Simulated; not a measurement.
# P3B2Y, PBE: a self-consistent calculation at fixed positions

Program: an electronic-structure code (development build), plane waves with its own PAW datasets. The cell is disordered. It was generated, and needn't be a real material.

## Input

Lengths are in Å, energies in eV and positions fractional. Keys for the starting density, mixing and convergence are left out.

```yaml
crystal:
  lattice:
    - [4.457508, -0.655707, -0.272524]
    - [0.581662, 4.485586, 0.525185]
    - [-1.165886, 0.55461, 4.391805]
  atoms:
    - { symbol: P, position: [0.123364, 0.458438, 0.224757] }
    - { symbol: P, position: [0.242493, 0.212192, 0.739199] }
    - { symbol: P, position: [0.137978, 0.710649, 0.744313] }
    - { symbol: B, position: [0.778496, 0.385773, 0.667751] }
    - { symbol: B, position: [0.62101, 0.444613, 0.016163] }
    - { symbol: "Y", position: [0.52173, 0.936871, 0.379516] }
kpoints:
  mp_grid: { grid: [4, 4, 4], shift: [0.5, 0.0, 0.0] }
magnetization:
  spin_polarized: false
scf:
  occupations: { method: fermi_dirac }
  lower_state_search: "off"
hamiltonian:
  pseudopotentials: { kind: paw }
  xc: pbe
basis:
  ecutwfc: 420
```

## Result

- Free energy: -6424.7501 eV per cell, -1070.7917 eV per atom (its zero depends on the PAW datasets)
- Energy extrapolated to zero smearing: -6424.6919 eV per cell
- Valence electrons: 32
- k-points at the start of the run: 32
- Spin: not polarised

Electrons near each atom are the smooth valence density's integral over a sphere (radii in Å: P 1.39, B 1.15, Y 1.40). The spheres may overlap, only waves up to 11 Å⁻¹ are summed, and the values aren't ionic charges.

| Atom | Electrons |
|---|---|
| P 1 | 4.80 |
| P 2 | 5.05 |
| P 3 | 5.00 |
| B 4 | 2.67 |
| B 5 | 2.65 |
| Y 6 | 9.03 |

Long-wave Fourier components of the smooth valence density, as its integral over the cell times exp(-iG·r), in electrons:

| h k l | d, Å | Re | Im |
|---|---|---|---|
| 0 1 0 | 4.460 | 0.32 | -0.03 |
| 1 0 0 | 4.261 | -4.14 | -3.02 |
| 0 0 1 | 4.238 | -4.14 | -0.47 |
| 1 0 -1 | 3.668 | 1.66 | -5.13 |
| 0 1 1 | 3.436 | -3.45 | -4.35 |
| 1 1 0 | 3.151 | -5.65 | -1.25 |
| 1 -1 -1 | 3.043 | -0.83 | -5.68 |
| 1 -1 0 | 3.015 | -5.75 | 0.88 |
| 0 1 -1 | 2.804 | -5.61 | 0.78 |
| 1 1 -1 | 2.661 | 3.79 | -3.07 |
| 1 0 1 | 2.607 | 3.30 | 2.95 |
| 1 1 1 | 2.414 | 3.11 | 4.23 |
| 0 2 0 | 2.230 | 2.26 | 3.13 |
| 2 0 -1 | 2.219 | -1.13 | 3.46 |

This state isn't known to be the ground state.
